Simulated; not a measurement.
# Hf3MgN, PBE: a self-consistent calculation at fixed positions

Program: an electronic-structure code (development build), plane waves with its own PAW datasets. The cell is a known structure type with other elements put in, then strained and with its atoms displaced. It was generated, and needn't be a real material.

## Input

Lengths are in Å, energies in eV and positions fractional. Keys for the starting density, mixing and convergence are left out.

```yaml
crystal:
  lattice:
    - [4.365288, 0.031221, 0.113252]
    - [0.031221, 4.380655, -0.101262]
    - [0.113252, -0.101262, 4.48946]
  atoms:
    - { symbol: Hf, position: [0.047433, 0.48798, 0.500849] }
    - { symbol: Hf, position: [0.512012, 0.987568, 0.517257] }
    - { symbol: Hf, position: [0.51462, 0.565627, 0.940117] }
    - { symbol: Mg, position: [0.987204, 0.996262, 0.010855] }
    - { symbol: "N", position: [0.520665, 0.476995, 0.463273] }
kpoints:
  mp_grid: { grid: [4, 4, 4], shift: [0.5, 0.0, 0.0] }
magnetization:
  spin_polarized: false
scf:
  occupations: { method: gaussian, width: 0.0103 }
  lower_state_search: "off"
hamiltonian:
  pseudopotentials: { kind: paw }
  xc: pbe
basis:
  ecutwfc: 420
```

## Result

- Free energy: -49473.6270 eV per cell, -9894.7254 eV per atom (its zero depends on the PAW datasets)
- Energy extrapolated to zero smearing: -49473.6269 eV per cell
- Valence electrons: 93
- k-points at the start of the run: 32
- Spin: not polarised

Electrons near each atom are the smooth valence density's integral over a sphere (radii in Å: Hf 1.40, Mg 1.40, N 1.02). The spheres may overlap, only waves up to 11 Å⁻¹ are summed, and the values aren't ionic charges.

| Atom | Electrons |
|---|---|
| Hf 1 | 24.27 |
| Hf 2 | 24.29 |
| Hf 3 | 24.25 |
| Mg 4 | 9.22 |
| N 5 | 5.10 |

Long-wave Fourier components of the smooth valence density, as its integral over the cell times exp(-iG·r), in electrons:

| h k l | d, Å | Re | Im |
|---|---|---|---|
| 0 0 1 | 4.481 | -18.4 | 8.82 |
| 0 1 0 | 4.377 | -15.1 | 8.20 |
| 1 0 0 | 4.361 | -17.7 | -1.49 |
| 1 0 1 | 3.209 | -5.98 | -2.53 |
| 0 1 -1 | 3.206 | -1.59 | 11.3 |
| 1 1 0 | 3.114 | -8.90 | -3.89 |
| 1 -1 0 | 3.065 | -6.58 | 14.1 |
| 0 1 1 | 3.061 | -7.29 | 3.36 |
| 1 0 -1 | 3.048 | -4.58 | 13.4 |
| 1 -1 1 | 2.615 | 45.4 | 0.25 |
| 1 1 1 | 2.562 | 49.5 | -7.60 |
| 1 1 -1 | 2.553 | 43.7 | -11.7 |
| 1 -1 -1 | 2.453 | 47.6 | -4.71 |
| 0 0 2 | 2.241 | 45.5 | 6.57 |

This state isn't known to be the ground state.
